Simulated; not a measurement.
# ReO3, a composed functional: a self-consistent calculation at fixed positions

Program: an electronic-structure code (development build), plane waves with its own PAW datasets. The cell matches entry 1010031 of the Crystallography Open Database, at 1.014 times its volume per atom.

## Input

Lengths are in Å, energies in eV and positions fractional. Keys for the starting density, mixing and convergence are left out.

```yaml
crystal:
  lattice:
    - [3.751366, 0.0, 0.0]
    - [0.0, 3.751366, 0.0]
    - [0.0, 0.0, 3.751366]
  symmetry: { detect: false, time_reversal: true }
  atoms:
    - { symbol: Re, position: [0.0, 0.0, 0.0], spin: 2.0 }
    - { symbol: O, position: [0.5, 0.0, 0.0] }
    - { symbol: O, position: [0.0, 0.5, 0.0] }
    - { symbol: O, position: [0.0, 0.0, 0.5] }
kpoints:
  mp_grid: { grid: [3, 3, 3], shift: [0, 0, 0] }
magnetization:
  spin_polarized: true
scf:
  occupations: { method: fermi_dirac, width: 0.0172 }
hamiltonian:
  pseudopotentials: { kind: paw }
  xc:
    exchange: pbe
    correlation: pbe
    exx: { coeff: 0.13, omega: 0.143 }
basis:
  ecutwfc: 420
```

## Result

- Free energy: -12569.2592 eV per cell, -3142.3148 eV per atom (its zero depends on the PAW datasets)
- Energy extrapolated to zero smearing: -12569.2586 eV per cell
- Valence electrons: 33
- k-points at the start of the run: 14
- Spin: collinear
- Total spin moment of the cell: about 0.3 μB

Electrons near each atom are the smooth valence density's integral over a sphere (radii in Å: Re 1.40, O 0.95). The spheres may overlap, only waves up to 11 Å⁻¹ are summed, and the values aren't ionic charges. The spin moments are the program's own, from other spheres that don't overlap.

| Atom | Electrons | Spin moment, μB |
|---|---|---|
| Re 1 | 14.94 | 0.13 |
| O 2 | 5.84 | 0.09 |
| O 3 | 5.83 | 0.00 |
| O 4 | 5.83 | 0.02 |

Long-wave Fourier components of the smooth valence density, as its integral over the cell times exp(-iG·r), in electrons:

| h k l | d, Å | Re | Im |
|---|---|---|---|
| 0 0 1 | 3.751 | 14.6 | 0.00 |
| 0 1 0 | 3.751 | 14.6 | 0.00 |
| 1 0 0 | 3.751 | 14.5 | 0.00 |
| 0 1 1 | 2.653 | 2.84 | 0.00 |
| 0 1 -1 | 2.653 | 2.82 | 0.00 |
| 1 0 1 | 2.653 | 2.80 | 0.00 |
| 1 0 -1 | 2.653 | 2.80 | 0.00 |
| 1 1 0 | 2.653 | 2.81 | 0.00 |
| 1 -1 0 | 2.653 | 2.81 | 0.00 |
| 1 1 1 | 2.166 | -4.82 | 0.00 |
| 1 1 -1 | 2.166 | -4.82 | 0.00 |
| 1 -1 1 | 2.166 | -4.82 | 0.00 |
| 1 -1 -1 | 2.166 | -4.82 | 0.00 |
| 0 0 2 | 1.876 | 12.2 | 0.00 |

This state isn't known to be the ground state.
